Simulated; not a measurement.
# Bi2O2Cl2, HSE06: a self-consistent calculation at fixed positions

Program: an electronic-structure code (development build), plane waves with its own PAW datasets. The cell is strained, with displaced atoms. It was generated, and needn't be a real material.

## Input

Lengths are in Å, energies in eV and positions fractional. Keys for the starting density, mixing and convergence are left out.

```yaml
crystal:
  lattice:
    - [3.985598, -0.110772, 0.007265]
    - [-0.110772, 3.953302, -0.105197]
    - [0.013759, -0.199228, 7.351648]
  atoms:
    - { symbol: Bi, position: [0.001284, 0.491894, 0.161955] }
    - { symbol: Bi, position: [0.485425, 0.97972, 0.84259] }
    - { symbol: O, position: [0.008503, 0.006675, 0.996206] }
    - { symbol: O, position: [0.494691, 0.488659, 0.000614] }
    - { symbol: Cl, position: [0.980876, 0.504428, 0.655373] }
    - { symbol: Cl, position: [0.494795, 0.00779, 0.353622] }
kpoints:
  mp_grid: { grid: [3, 3, 2], shift: [0, 0, 0] }
magnetization:
  spin_polarized: false
scf:
  occupations: { method: fermi_dirac, width: 0.0518 }
hamiltonian:
  pseudopotentials: { kind: paw }
  xc: hse06
basis:
  ecutwfc: 420
```

## Result

The hybrid ran on the mesh above. Its free energy and density were then corrected to a 5×5×3 mesh, by adding the change that a PBE run showed between the two meshes.

- Free energy: -28097.1981 eV per cell, -4682.8663 eV per atom (its zero depends on the PAW datasets)
- Valence electrons: 56
- k-points at the start of the run: 10
- Spin: not polarised

Electrons near each atom are the smooth valence density's integral over a sphere (radii in Å: Bi 1.40, O 0.95, Cl 1.28). The spheres may overlap, only waves up to 11 Å⁻¹ are summed, and the values aren't ionic charges.

| Atom | Electrons |
|---|---|
| Bi 1 | 12.54 |
| Bi 2 | 12.58 |
| O 3 | 5.72 |
| O 4 | 5.71 |
| Cl 5 | 6.22 |
| Cl 6 | 6.21 |

Long-wave Fourier components of the smooth valence density, as its integral over the cell times exp(-iG·r), in electrons:

| h k l | d, Å | Re | Im |
|---|---|---|---|
| 0 0 1 | 7.344 | 18.1 | 0.14 |
| 1 0 0 | 3.981 | 0.00 | -0.99 |
| 0 1 0 | 3.944 | -0.06 | 0.10 |
| 0 0 2 | 3.672 | -0.82 | 0.59 |
| 0 1 -1 | 3.555 | 1.62 | -8.46 |
| 1 0 1 | 3.502 | 0.08 | -9.17 |
| 1 0 -1 | 3.498 | -0.07 | 6.94 |
| 0 1 1 | 3.400 | -1.55 | 8.01 |
| 1 -1 0 | 2.883 | -12.7 | -0.28 |
| 0 1 -2 | 2.762 | 1.62 | -19.7 |
| 1 1 0 | 2.727 | -11.5 | -2.00 |
| 1 -1 1 | 2.721 | 4.73 | 0.64 |
| 1 0 2 | 2.701 | 0.28 | -18.2 |
| 1 0 -2 | 2.697 | -1.63 | 17.7 |

This state isn't known to be the ground state.
